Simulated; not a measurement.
# SrAs4Ru6, PBE with spin-orbit coupling: a self-consistent calculation at fixed positions

Program: an electronic-structure code (development build), plane waves with its own PAW datasets. The cell is a known structure type with other elements put in, then strained and with its atoms displaced. It was generated, and needn't be a real material.

## Input

Lengths are in Å, energies in eV and positions fractional. Keys for the starting density, mixing and convergence are left out.

```yaml
crystal:
  lattice:
    - [7.188774, -0.031094, 0.029744]
    - [-3.621316, 6.252664, -0.052873]
    - [0.015763, -0.023254, 3.751102]
  atoms:
    - { symbol: Sr, position: [0.999023, 0.99053, 0.028087] }
    - { symbol: As, position: [0.813955, 0.197005, 0.523114] }
    - { symbol: As, position: [0.377881, 0.197482, 0.489132] }
    - { symbol: As, position: [0.827376, 0.638597, 0.528005] }
    - { symbol: Ru, position: [0.531291, 0.443529, 0.978379] }
    - { symbol: Ru, position: [0.916112, 0.477019, 0.988522] }
    - { symbol: Ru, position: [0.537898, 0.087213, 0.997262] }
    - { symbol: As, position: [0.331827, 0.649718, 0.025098] }
    - { symbol: Ru, position: [0.211313, 0.800696, 0.464987] }
    - { symbol: Ru, position: [0.580093, 0.790582, 0.470201] }
    - { symbol: Ru, position: [0.206867, 0.399571, 0.514709] }
kpoints:
  mp_grid: { grid: [3, 3, 5], shift: [0.5, 0.5, 0.5] }
magnetization:
  noncollinear: true
  spin_orbit: true
scf:
  occupations: { method: fermi_dirac, width: 0.0122 }
hamiltonian:
  pseudopotentials: { kind: paw_fr }
  xc: pbe
basis:
  ecutwfc: 420
```

## Result

- Free energy: -58253.3323 eV per cell, -5295.7575 eV per atom (its zero depends on the PAW datasets)
- Energy extrapolated to zero smearing: -58253.3311 eV per cell
- Valence electrons: 166
- k-points at the start of the run: 23
- Spin: spinor wavefunctions, with every site's spin moment under 0.01 μB

Electrons near each atom are the smooth valence density's integral over a sphere (radii in Å: Sr 1.40, As 1.40, Ru 1.40). The spheres may overlap, only waves up to 11 Å⁻¹ are summed, and the values aren't ionic charges.

| Atom | Electrons |
|---|---|
| Sr 1 | 8.30 |
| As 2 | 14.51 |
| As 3 | 14.78 |
| As 4 | 14.65 |
| Ru 5 | 15.45 |
| Ru 6 | 15.41 |
| Ru 7 | 15.34 |
| As 8 | 14.96 |
| Ru 9 | 15.46 |
| Ru 10 | 15.45 |
| Ru 11 | 15.53 |

Long-wave Fourier components of the smooth valence density, as its integral over the cell times exp(-iG·r), in electrons:

| h k l | d, Å | Re | Im |
|---|---|---|---|
| 1 -1 0 | 6.251 | -14.7 | -1.44 |
| 0 1 0 | 6.237 | -18.3 | 0.66 |
| 1 0 0 | 6.205 | -17.2 | -4.04 |
| 0 0 1 | 3.751 | -16.5 | -0.99 |
| 1 -2 0 | 3.612 | -2.89 | 0.47 |
| 2 -1 0 | 3.594 | -1.14 | -4.95 |
| 1 1 0 | 3.586 | -3.88 | 4.29 |
| 1 -1 1 | 3.235 | -5.88 | -4.03 |
| 0 1 -1 | 3.232 | -15.7 | 1.54 |
| 1 0 1 | 3.211 | -14.9 | 6.30 |
| 1 0 -1 | 3.208 | -2.93 | 1.53 |
| 1 -1 -1 | 3.198 | -10.5 | -6.19 |
| 0 1 1 | 3.197 | -3.60 | -7.83 |
| 2 -2 0 | 3.126 | -7.10 | -9.20 |

This state isn't known to be the ground state.
